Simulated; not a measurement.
# Ge2Cr2Tb, r2SCAN: a self-consistent calculation at fixed positions

Program: an electronic-structure code (development build), plane waves with its own PAW datasets. The cell is a known structure type with other elements put in, at an estimated volume. It was generated, and needn't be a real material.

## Input

Lengths are in Å, energies in eV and positions fractional. Keys for the starting density, mixing and convergence are left out.

```yaml
crystal:
  lattice:
    - [0.0, 4.13071976, 0.0]
    - [4.13071976, 0.0, 0.0]
    - [2.06535988, 2.06535988, -4.81705353]
  atoms:
    - { symbol: Ge, position: [0.38, 0.38, 0.24] }
    - { symbol: Ge, position: [0.62, 0.62, 0.76] }
    - { symbol: Cr, position: [0.75, 0.25, 0.5] }
    - { symbol: Cr, position: [0.25, 0.75, 0.5] }
    - { symbol: Tb, position: [0.0, 0.0, 0.0] }
kpoints:
  mp_grid: { grid: [5, 5, 4], shift: [0.5, 0.5, 0.0] }
magnetization:
  spin_polarized: false
scf:
  occupations: { method: fermi_dirac, width: 0.0293 }
  lower_state_search: standard
hamiltonian:
  pseudopotentials: { kind: paw }
  xc: r2scan
basis:
  ecutwfc: 500
```

## Result

- Free energy: -25322.4202 eV per cell, -5064.4840 eV per atom (its zero depends on the PAW datasets)
- Valence electrons: 75
- Spin: not polarised

Electrons near each atom are the smooth valence density's integral over a sphere (radii in Å: Ge 1.40, Cr 1.40, Tb 1.40). The spheres may overlap, only waves up to 11 Å⁻¹ are summed, and the values aren't ionic charges.

| Atom | Electrons |
|---|---|
| Ge 1 | 13.58 |
| Ge 2 | 13.58 |
| Cr 3 | 13.59 |
| Cr 4 | 13.59 |
| Tb 5 | 16.93 |

Long-wave Fourier components of the smooth valence density, as its integral over the cell times exp(-iG·r), in electrons:

| h k l | d, Å | Re | Im |
|---|---|---|---|
| 0 0 1 | 4.817 | -7.02 | 0.00 |
| 0 1 0 | 3.796 | -2.40 | 0.00 |
| 0 1 1 | 3.796 | -2.41 | 0.00 |
| 1 0 0 | 3.796 | -2.40 | 0.00 |
| 1 0 1 | 3.796 | -2.41 | 0.00 |
| 1 1 1 | 2.921 | 12.0 | 0.00 |
| 1 -1 0 | 2.921 | 12.0 | 0.00 |
| 0 1 2 | 2.535 | 21.2 | 0.00 |
| 0 1 -1 | 2.535 | 21.2 | 0.00 |
| 1 0 2 | 2.535 | 21.2 | 0.00 |
| 1 0 -1 | 2.535 | 21.2 | 0.00 |
| 1 1 0 | 2.498 | 27.2 | 0.00 |
| 1 1 2 | 2.498 | 27.2 | 0.00 |
| 1 -1 1 | 2.498 | 27.2 | 0.00 |

This state isn't known to be the ground state.
